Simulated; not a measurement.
# SeSc, Hartree-Fock: a self-consistent calculation at fixed positions

Program: an electronic-structure code (development build), plane waves with its own PAW datasets. The cell is a known structure type with other elements put in, at an estimated volume. It was generated, and needn't be a real material.

## Input

Lengths are in Å, energies in eV and positions fractional. Keys for the starting density, mixing and convergence are left out.

```yaml
crystal:
  lattice:
    - [0.0, 2.829771, 2.829771]
    - [2.829771, 0.0, 2.829771]
    - [2.829771, 2.829771, 0.0]
  atoms:
    - { symbol: Se, position: [0.5, 0.5, 0.5] }
    - { symbol: Sc, position: [0.0, 0.0, 0.0] }
kpoints:
  mp_grid: { grid: [3, 3, 3], shift: [0, 0, 0] }
magnetization:
  spin_polarized: false
scf:
  occupations: { method: fermi_dirac }
hamiltonian:
  pseudopotentials: { kind: paw }
  xc: hf
basis:
  ecutwfc: 420
```

## Result

The hybrid ran on the mesh above. Its free energy and density were then corrected to a 6×6×6 mesh, by adding the change that a PBE run showed between the two meshes.

- Free energy: -7546.5523 eV per cell, -3773.2761 eV per atom (its zero depends on the PAW datasets)
- Valence electrons: 27
- k-points at the start of the run: 4
- Spin: not polarised

Electrons near each atom are the smooth valence density's integral over a sphere (radii in Å: Se 1.40, Sc 1.40). The spheres may overlap, only waves up to 11 Å⁻¹ are summed, and the values aren't ionic charges.

| Atom | Electrons |
|---|---|
| Se 1 | 15.20 |
| Sc 2 | 9.19 |

Long-wave Fourier components of the smooth valence density, as its integral over the cell times exp(-iG·r), in electrons:

| h k l | d, Å | Re | Im |
|---|---|---|---|
| 0 0 1 | 3.268 | -4.98 | 0.00 |
| 0 1 0 | 3.268 | -4.98 | 0.00 |
| 1 0 0 | 3.268 | -4.98 | 0.00 |
| 1 1 1 | 3.268 | -4.98 | 0.00 |
| 0 1 1 | 2.830 | 16.3 | 0.00 |
| 1 0 1 | 2.830 | 16.3 | 0.00 |
| 1 1 0 | 2.830 | 16.3 | 0.00 |
| 1 2 1 | 2.001 | 11.7 | 0.00 |
| 2 1 1 | 2.001 | 11.7 | 0.00 |
| 0 1 -1 | 2.001 | 11.7 | 0.00 |
| 1 0 -1 | 2.001 | 11.7 | 0.00 |
| 1 1 2 | 2.001 | 11.7 | 0.00 |
| 1 -1 0 | 2.001 | 11.7 | 0.00 |
| 0 1 2 | 1.706 | -3.33 | 0.00 |

This state isn't known to be the ground state.
